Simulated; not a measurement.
# Ag2Co2, PBE: a self-consistent calculation at fixed positions

Program: an electronic-structure code (development build), plane waves with its own PAW datasets. The cell is a known structure type with other elements put in, at an estimated volume. It was generated, and needn't be a real material.

## Input

Lengths are in Å, energies in eV and positions fractional. Keys for the starting density, mixing and convergence are left out.

```yaml
crystal:
  lattice:
    - [3.05230003, 1.81406364, 0.0]
    - [3.05230003, -1.81406364, 0.0]
    - [1.72370481, 0.0, -5.46688269]
  atoms:
    - { symbol: Ag, position: [0.5, 0.0, 0.0] }
    - { symbol: Ag, position: [0.0, 0.5, 0.5] }
    - { symbol: Co, position: [0.084, 0.916, 0.75], spin: 3, spin_axis: [-0.00616, -0.21309, -0.97701] }
    - { symbol: Co, position: [0.916, 0.084, 0.25], spin: 3, spin_axis: [-0.60169, 0.53679, -0.59146] }
kpoints:
  mp_grid: { grid: [6, 6, 4], shift: [0.0, 0.0, 0.0] }
magnetization:
  noncollinear: true
  spin_orbit: false
scf:
  occupations: { method: fermi_dirac, width: 0.0678 }
hamiltonian:
  pseudopotentials: { kind: paw }
  xc: pbe
basis:
  ecutwfc: 420
```

## Result

- Free energy: -25426.1449 eV per cell, -6356.5362 eV per atom (its zero depends on the PAW datasets)
- Energy extrapolated to zero smearing: -25426.1056 eV per cell
- Valence electrons: 72
- k-points at the start of the run: 47
- Spin: spinor wavefunctions
- Total spin moment of the cell: about (-1.3, 0.7, -3.3) μB

Electrons near each atom are the smooth valence density's integral over a sphere (radii in Å: Ag 1.40, Co 1.39). The spheres may overlap, only waves up to 11 Å⁻¹ are summed, and the values aren't ionic charges. The spin moments are the program's own, under a smooth weight round each atom that overlaps its neighbours', so an atom can show some of a neighbour's spin and they needn't add up to the total.

| Atom | Electrons | Spin moment (x, y, z), μB |
|---|---|---|
| Ag 1 | 18.66 | -0.07, 0.04, -0.17 |
| Ag 2 | 18.66 | -0.07, 0.04, -0.17 |
| Co 3 | 17.16 | -0.59, 0.31, -1.51 |
| Co 4 | 17.16 | -0.59, 0.31, -1.51 |

Long-wave Fourier components of the smooth valence density, as its integral over the cell times exp(-iG·r), in electrons:

| h k l | d, Å | Re | Im |
|---|---|---|---|
| 0 1 0 | 3.079 | 22.0 | 0.00 |
| 1 0 0 | 3.079 | 22.0 | 0.00 |
| 1 1 0 | 2.911 | 0.16 | 0.00 |
| 0 1 1 | 2.886 | 12.1 | 0.00 |
| 1 0 1 | 2.886 | -12.1 | 0.00 |
| 0 0 2 | 2.733 | -0.50 | 0.00 |
| 0 1 -1 | 2.517 | 33.1 | 0.00 |
| 1 0 -1 | 2.517 | -33.1 | 0.00 |
| 1 1 2 | 2.382 | -42.3 | 0.00 |
| 0 1 2 | 2.228 | -18.1 | 0.00 |
| 1 0 2 | 2.228 | -18.1 | 0.00 |
| 0 1 -2 | 1.900 | -15.8 | 0.00 |
| 1 0 -2 | 1.900 | -15.8 | 0.00 |
| 1 -1 0 | 1.814 | -5.62 | 0.00 |

This state isn't known to be the ground state.
